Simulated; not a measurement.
# Na2Fe2O4, PBE: a self-consistent calculation at fixed positions

Program: an electronic-structure code (development build), plane waves with its own PAW datasets. The cell is disordered. It was generated, and needn't be a real material.

## Input

Lengths are in Å, energies in eV and positions fractional. Keys for the starting density, mixing and convergence are left out.

```yaml
crystal:
  lattice:
    - [3.893907, 0.273126, -1.683586]
    - [-0.06844, 4.822628, -0.365688]
    - [3.586589, 0.508055, 3.237111]
  atoms:
    - { symbol: Na, position: [0.585615, 0.915212, 0.545702], spin: 0.0 }
    - { symbol: Na, position: [0.51605, 0.316023, 0.14341], spin: 0.0 }
    - { symbol: Fe, position: [0.000429, 0.208817, 0.631902], spin: 4.0 }
    - { symbol: Fe, position: [0.445648, 0.436172, 0.671406], spin: 4.0 }
    - { symbol: O, position: [0.159908, 0.922434, 0.258979], spin: 0.0 }
    - { symbol: O, position: [0.592219, 0.761734, 0.005521], spin: 0.0 }
    - { symbol: O, position: [0.072845, 0.593394, 0.123981], spin: 0.0 }
    - { symbol: O, position: [0.012893, 0.704059, 0.825475], spin: 0.0 }
kpoints:
  mp_grid: { grid: [5, 4, 4], shift: [0.0, 0.0, 0.5] }
magnetization:
  spin_polarized: true
scf:
  occupations: { method: fermi_dirac, width: 0.018 }
hamiltonian:
  pseudopotentials: { kind: paw }
  xc: pbe
basis:
  ecutwfc: 420
```

## Result

- Free energy: -14188.2360 eV per cell, -1773.5295 eV per atom (its zero depends on the PAW datasets)
- Energy extrapolated to zero smearing: -14188.2336 eV per cell
- Valence electrons: 74
- k-points at the start of the run: 40
- Spin: collinear
- Total spin moment of the cell: about 5.8 μB

Electrons near each atom are the smooth valence density's integral over a sphere (radii in Å: Na 1.40, Fe 1.40, O 0.95). The spheres may overlap, only waves up to 11 Å⁻¹ are summed, and the values aren't ionic charges. The spin moments are the program's own, from other spheres that don't overlap.

| Atom | Electrons | Spin moment, μB |
|---|---|---|
| Na 1 | 8.70 | 0.01 |
| Na 2 | 8.77 | 0.00 |
| Fe 3 | 15.41 | 2.76 |
| Fe 4 | 15.62 | 2.60 |
| O 5 | 5.45 | -0.08 |
| O 6 | 5.48 | 0.08 |
| O 7 | 5.44 | -0.12 |
| O 8 | 5.52 | 0.05 |

Long-wave Fourier components of the smooth valence density, as its integral over the cell times exp(-iG·r), in electrons:

| h k l | d, Å | Re | Im |
|---|---|---|---|
| 0 1 0 | 4.821 | -6.36 | -6.19 |
| 0 0 1 | 4.411 | -7.17 | 13.4 |
| 1 0 0 | 3.850 | -5.06 | -3.98 |
| 1 0 1 | 3.788 | -2.40 | 1.47 |
| 0 1 1 | 3.271 | -0.40 | 4.89 |
| 0 1 -1 | 3.237 | -14.3 | 17.0 |
| 1 1 0 | 3.116 | 6.05 | 4.90 |
| 1 1 1 | 3.097 | 0.00 | 10.7 |
| 1 -1 0 | 2.912 | 9.74 | 4.59 |
| 1 -1 1 | 2.873 | -19.2 | -3.93 |
| 1 0 -1 | 2.440 | 0.83 | -1.21 |
| 0 2 0 | 2.410 | -5.99 | 10.3 |
| 1 0 2 | 2.392 | -7.13 | 15.8 |
| 1 1 -1 | 2.211 | -3.55 | 5.20 |

This state isn't known to be the ground state.
